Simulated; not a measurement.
# Au4Ge4, r2SCAN: a self-consistent calculation at fixed positions

Program: an electronic-structure code (development build), plane waves with its own PAW datasets. The cell is a known structure type with other elements put in, then strained and with its atoms displaced. It was generated, and needn't be a real material.

## Input

Lengths are in Å, energies in eV and positions fractional. Keys for the starting density, mixing and convergence are left out.

```yaml
crystal:
  lattice:
    - [6.531215, -0.190356, 0.111494]
    - [-0.170051, 5.848562, 0.174822]
    - [0.061951, 0.108738, 3.717255]
  atoms:
    - { symbol: Au, position: [0.219934, 0.984431, 0.289001] }
    - { symbol: Au, position: [0.819816, 0.978765, 0.77583] }
    - { symbol: Au, position: [0.69429, 0.477294, 0.72099] }
    - { symbol: Au, position: [0.269532, 0.539573, 0.239518] }
    - { symbol: Ge, position: [0.593377, 0.201102, 0.292736] }
    - { symbol: Ge, position: [0.418101, 0.818337, 0.752415] }
    - { symbol: Ge, position: [0.093738, 0.356233, 0.818397] }
    - { symbol: Ge, position: [0.908887, 0.69866, 0.268824] }
kpoints:
  mp_grid: { grid: [3, 3, 5], shift: [0.5, 0.5, 0.5] }
magnetization:
  spin_polarized: false
scf:
  occupations: { method: fermi_dirac }
  lower_state_search: "off"
hamiltonian:
  pseudopotentials: { kind: paw }
  xc: r2scan
basis:
  ecutwfc: 500
```

## Result

- Free energy: -69862.7146 eV per cell, -8732.8393 eV per atom (its zero depends on the PAW datasets)
- Energy extrapolated to zero smearing: -69862.6667 eV per cell
- Valence electrons: 132
- k-points at the start of the run: 23
- Spin: not polarised

Electrons near each atom are the smooth valence density's integral over a sphere (radii in Å: Au 1.40, Ge 1.40). The spheres may overlap, only waves up to 11 Å⁻¹ are summed, and the values aren't ionic charges.

| Atom | Electrons |
|---|---|
| Au 1 | 18.10 |
| Au 2 | 18.00 |
| Au 3 | 18.07 |
| Au 4 | 18.28 |
| Ge 5 | 13.02 |
| Ge 6 | 13.16 |
| Ge 7 | 13.16 |
| Ge 8 | 13.25 |

Long-wave Fourier components of the smooth valence density, as its integral over the cell times exp(-iG·r), in electrons:

| h k l | d, Å | Re | Im |
|---|---|---|---|
| 1 0 0 | 6.520 | 2.10 | -1.58 |
| 0 1 0 | 5.833 | -2.22 | 6.99 |
| 1 -1 0 | 4.482 | -5.62 | -2.30 |
| 1 1 0 | 4.224 | 5.34 | 3.85 |
| 0 0 1 | 3.711 | -2.17 | -0.47 |
| 1 0 1 | 3.276 | -20.8 | -3.90 |
| 2 0 0 | 3.260 | -24.3 | -0.81 |
| 0 1 1 | 3.220 | 0.09 | -2.36 |
| 1 0 -1 | 3.176 | 31.0 | -1.47 |
| 0 1 -1 | 3.048 | -4.91 | -0.07 |
| 2 -1 0 | 2.921 | 34.6 | 14.3 |
| 0 2 0 | 2.917 | 19.5 | 8.31 |
| 1 -1 -1 | 2.889 | 28.6 | 8.47 |
| 1 1 1 | 2.886 | 21.3 | 1.41 |

This state isn't known to be the ground state.
